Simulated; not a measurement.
# C2H5, r2SCAN: a self-consistent calculation at fixed positions

Program: an electronic-structure code (development build), plane waves with its own PAW datasets. The system is an isolated atom, molecule or cluster in a periodic box.

## Input

Lengths are in Å, energies in eV and positions fractional. Keys for the starting density, mixing and convergence are left out.

```yaml
crystal:
  lattice:
    - [12.218237, 0.0, 0.0]
    - [0.0, 11.881259, 0.0]
    - [0.0, 0.0, 10.880865]
  atoms:
    - { symbol: C, position: [0.470012447, 0.441640581, 0.510665092] }
    - { symbol: C, position: [0.533896429, 0.553036182, 0.530326101], spin: 1.0 }
    - { symbol: H, position: [0.483464203, 0.379209308, 0.57762894] }
    - { symbol: H, position: [0.389435041, 0.458381983, 0.501009669] }
    - { symbol: H, position: [0.498764127, 0.403160661, 0.42237106] }
    - { symbol: H, position: [0.483442331, 0.620790692, 0.513329712] }
    - { symbol: H, position: [0.610564959, 0.552091634, 0.468658606] }
kpoints:
  mp_grid: { grid: [1, 1, 1], shift: [0.0, 0.0, 0.0] }
magnetization:
  spin_polarized: true
scf:
  occupations: { method: fermi_dirac, width: 0.053 }
hamiltonian:
  pseudopotentials: { kind: paw }
  xc: r2scan
basis:
  ecutwfc: 500
```

## Result

- Free energy: -581.9035 eV per cell, -83.1291 eV per atom (its zero depends on the PAW datasets)
- Energy extrapolated to zero smearing: -581.9035 eV per cell
- Valence electrons: 13
- k-points at the start of the run: 1
- Spin: collinear
- Total spin moment of the cell: about 1.0 μB

Electrons near each atom are the smooth valence density's integral over a sphere (radii in Å: C 1.06, H 0.66). The spheres may overlap, only waves up to 11 Å⁻¹ are summed, and the values aren't ionic charges. The spin moments are the program's own, from other spheres that don't overlap.

| Atom | Electrons | Spin moment, μB |
|---|---|---|
| C 1 | 4.70 | 0.00 |
| C 2 | 4.19 | 0.16 |
| H 3 | 0.92 | 0.01 |
| H 4 | 0.99 | 0.00 |
| H 5 | 0.84 | 0.02 |
| H 6 | 0.96 | 0.00 |
| H 7 | 0.81 | 0.00 |

Long-wave Fourier components of the smooth valence density, as its integral over the cell times exp(-iG·r), in electrons:

| h k l | d, Å | Re | Im |
|---|---|---|---|
| 1 0 0 | 12.218 | -12.0 | -0.08 |
| 0 1 0 | 11.881 | -11.3 | -0.59 |
| 0 0 1 | 10.881 | -12.2 | 0.94 |
| 1 1 0 | 8.518 | 9.54 | 0.64 |
| 1 -1 0 | 8.518 | 11.3 | -0.55 |
| 1 0 1 | 8.126 | 11.3 | -0.81 |
| 1 0 -1 | 8.126 | 11.2 | 1.01 |
| 0 1 1 | 8.024 | 10.5 | -0.31 |
| 0 1 -1 | 8.024 | 10.7 | 1.28 |
| 1 1 1 | 6.707 | -8.86 | 0.16 |
| 1 1 -1 | 6.707 | -9.03 | -1.27 |
| 1 -1 1 | 6.707 | -10.8 | 1.25 |
| 1 -1 -1 | 6.707 | -10.5 | -0.41 |
| 2 0 0 | 6.109 | 9.47 | 0.20 |

This state isn't known to be the ground state.
